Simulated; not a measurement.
# Sr2Mg2F8, PBE: a self-consistent calculation at fixed positions

Program: an electronic-structure code (development build), plane waves with its own PAW datasets. The cell is disordered. It was generated, and needn't be a real material.

## Input

Lengths are in Å, energies in eV and positions fractional. Keys for the starting density, mixing and convergence are left out.

```yaml
crystal:
  lattice:
    - [5.334868, -1.061436, 0.052031]
    - [-0.061482, 5.562959, -1.176961]
    - [0.890952, -0.237001, 6.148347]
  atoms:
    - { symbol: Sr, position: [0.529345, 0.02872, 0.993005] }
    - { symbol: Sr, position: [0.059845, 0.518069, 0.12913] }
    - { symbol: Mg, position: [0.601313, 0.616839, 0.531204] }
    - { symbol: Mg, position: [0.074024, 0.093602, 0.399888] }
    - { symbol: F, position: [0.692667, 0.534152, 0.884545] }
    - { symbol: F, position: [0.359192, 0.964167, 0.569472] }
    - { symbol: F, position: [0.020793, 0.019343, 0.00915] }
    - { symbol: F, position: [0.67203, 0.116281, 0.580718] }
    - { symbol: F, position: [0.44533, 0.298089, 0.716979] }
    - { symbol: F, position: [0.998288, 0.852941, 0.666685] }
    - { symbol: F, position: [0.86982, 0.404737, 0.638763] }
    - { symbol: F, position: [0.549937, 0.517349, 0.154334] }
kpoints:
  mp_grid: { grid: [4, 4, 3], shift: [0.0, 0.5, 0.0] }
magnetization:
  spin_polarized: false
scf:
  occupations: { method: gaussian, width: 0.0108 }
  lower_state_search: "off"
hamiltonian:
  pseudopotentials: { kind: paw }
  xc: pbe
basis:
  ecutwfc: 420
```

## Result

- Free energy: -17396.7891 eV per cell, -1449.7324 eV per atom (its zero depends on the PAW datasets)
- Energy extrapolated to zero smearing: -17396.7889 eV per cell
- Valence electrons: 96
- k-points at the start of the run: 24
- Spin: not polarised

Electrons near each atom are the smooth valence density's integral over a sphere (radii in Å: Sr 1.40, Mg 1.40, F 0.96). The spheres may overlap, only waves up to 11 Å⁻¹ are summed, and the values aren't ionic charges.

| Atom | Electrons |
|---|---|
| Sr 1 | 7.94 |
| Sr 2 | 7.95 |
| Mg 3 | 8.67 |
| Mg 4 | 8.81 |
| F 5 | 6.71 |
| F 6 | 6.64 |
| F 7 | 6.64 |
| F 8 | 6.69 |
| F 9 | 6.73 |
| F 10 | 6.64 |
| F 11 | 6.66 |
| F 12 | 6.68 |

Long-wave Fourier components of the smooth valence density, as its integral over the cell times exp(-iG·r), in electrons:

| h k l | d, Å | Re | Im |
|---|---|---|---|
| 0 0 1 | 5.991 | -8.19 | 13.4 |
| 0 1 0 | 5.433 | 2.21 | -5.82 |
| 1 0 0 | 5.291 | -3.82 | 10.4 |
| 0 1 -1 | 4.550 | -9.57 | -1.29 |
| 1 0 1 | 4.210 | -8.27 | -7.34 |
| 1 -1 0 | 4.167 | 10.3 | -16.2 |
| 1 -1 1 | 3.927 | 13.4 | -3.89 |
| 1 0 -1 | 3.760 | 9.86 | 6.05 |
| 0 1 1 | 3.647 | -5.05 | 3.87 |
| 1 1 0 | 3.501 | 8.28 | -13.6 |
| 1 1 -1 | 3.113 | 2.06 | 9.67 |
| 1 -1 -1 | 3.070 | -12.9 | 5.10 |
| 0 0 2 | 2.995 | 14.8 | -21.6 |
| 1 1 1 | 2.939 | -7.41 | 6.47 |

This state isn't known to be the ground state.
